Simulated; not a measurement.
# F2C2Y4, a composed functional: a self-consistent calculation at fixed positions

Program: an electronic-structure code (development build), plane waves with its own PAW datasets. The cell is disordered. It was generated, and needn't be a real material.

## Input

Lengths are in Å, energies in eV and positions fractional. Keys for the starting density, mixing and convergence are left out.

```yaml
crystal:
  lattice:
    - [5.471147, 0.908409, 1.158446]
    - [0.212007, 5.575447, 0.340708]
    - [-0.924181, 0.259019, 4.965526]
  atoms:
    - { symbol: F, position: [0.583699, 0.36511, 0.757008] }
    - { symbol: F, position: [0.612056, 0.938868, 0.036066] }
    - { symbol: C, position: [0.38307, 0.698727, 0.161244] }
    - { symbol: C, position: [0.833947, 0.544341, 0.910141] }
    - { symbol: "Y", position: [0.231056, 0.244874, 0.262804] }
    - { symbol: "Y", position: [0.460961, 0.786568, 0.654541] }
    - { symbol: "Y", position: [0.949974, 0.769217, 0.339911] }
    - { symbol: "Y", position: [0.947249, 0.095226, 0.8024] }
kpoints:
  mp_grid: { grid: [3, 4, 4], shift: [0.0, 0.5, 0.0] }
magnetization:
  spin_polarized: false
scf:
  occupations: { method: fermi_dirac }
  lower_state_search: "off"
hamiltonian:
  pseudopotentials: { kind: paw }
  xc:
    exchange: { pbe: { weight: 1.0, kappa: 0.931, mu: 0.2249 } }
    correlation: { pbe: { weight: 1.0, beta: 0.052 } }
basis:
  ecutwfc: 420
```

## Result

- Free energy: -17554.8265 eV per cell, -2194.3533 eV per atom (its zero depends on the PAW datasets)
- Energy extrapolated to zero smearing: -17554.7085 eV per cell
- Valence electrons: 66
- k-points at the start of the run: 24
- Spin: not polarised

Electrons near each atom are the smooth valence density's integral over a sphere (radii in Å: F 0.96, C 1.06, Y 1.40). The spheres may overlap, only waves up to 11 Å⁻¹ are summed, and the values aren't ionic charges.

| Atom | Electrons |
|---|---|
| F 1 | 6.68 |
| F 2 | 6.70 |
| C 3 | 3.34 |
| C 4 | 3.27 |
| Y 5 | 8.87 |
| Y 6 | 8.96 |
| Y 7 | 9.03 |
| Y 8 | 9.02 |

Long-wave Fourier components of the smooth valence density, as its integral over the cell times exp(-iG·r), in electrons:

| h k l | d, Å | Re | Im |
|---|---|---|---|
| 1 0 0 | 5.540 | -2.43 | 3.00 |
| 0 1 0 | 5.439 | 7.39 | 5.22 |
| 0 0 1 | 5.030 | 4.24 | 3.38 |
| 1 1 0 | 4.358 | -0.70 | -3.08 |
| 0 1 1 | 3.891 | 6.85 | -4.17 |
| 1 0 1 | 3.745 | -13.0 | -0.99 |
| 1 0 -1 | 3.704 | 8.03 | 13.0 |
| 1 -1 0 | 3.533 | 6.33 | 4.72 |
| 0 1 -1 | 3.522 | -1.46 | -2.76 |
| 1 1 1 | 3.448 | 6.37 | 15.5 |
| 1 1 -1 | 3.158 | -10.9 | -15.4 |
| 1 -1 -1 | 2.973 | -0.87 | 8.84 |
| 1 -1 1 | 2.816 | -4.37 | 1.38 |
| 2 0 0 | 2.770 | 9.68 | 1.05 |

This state isn't known to be the ground state.
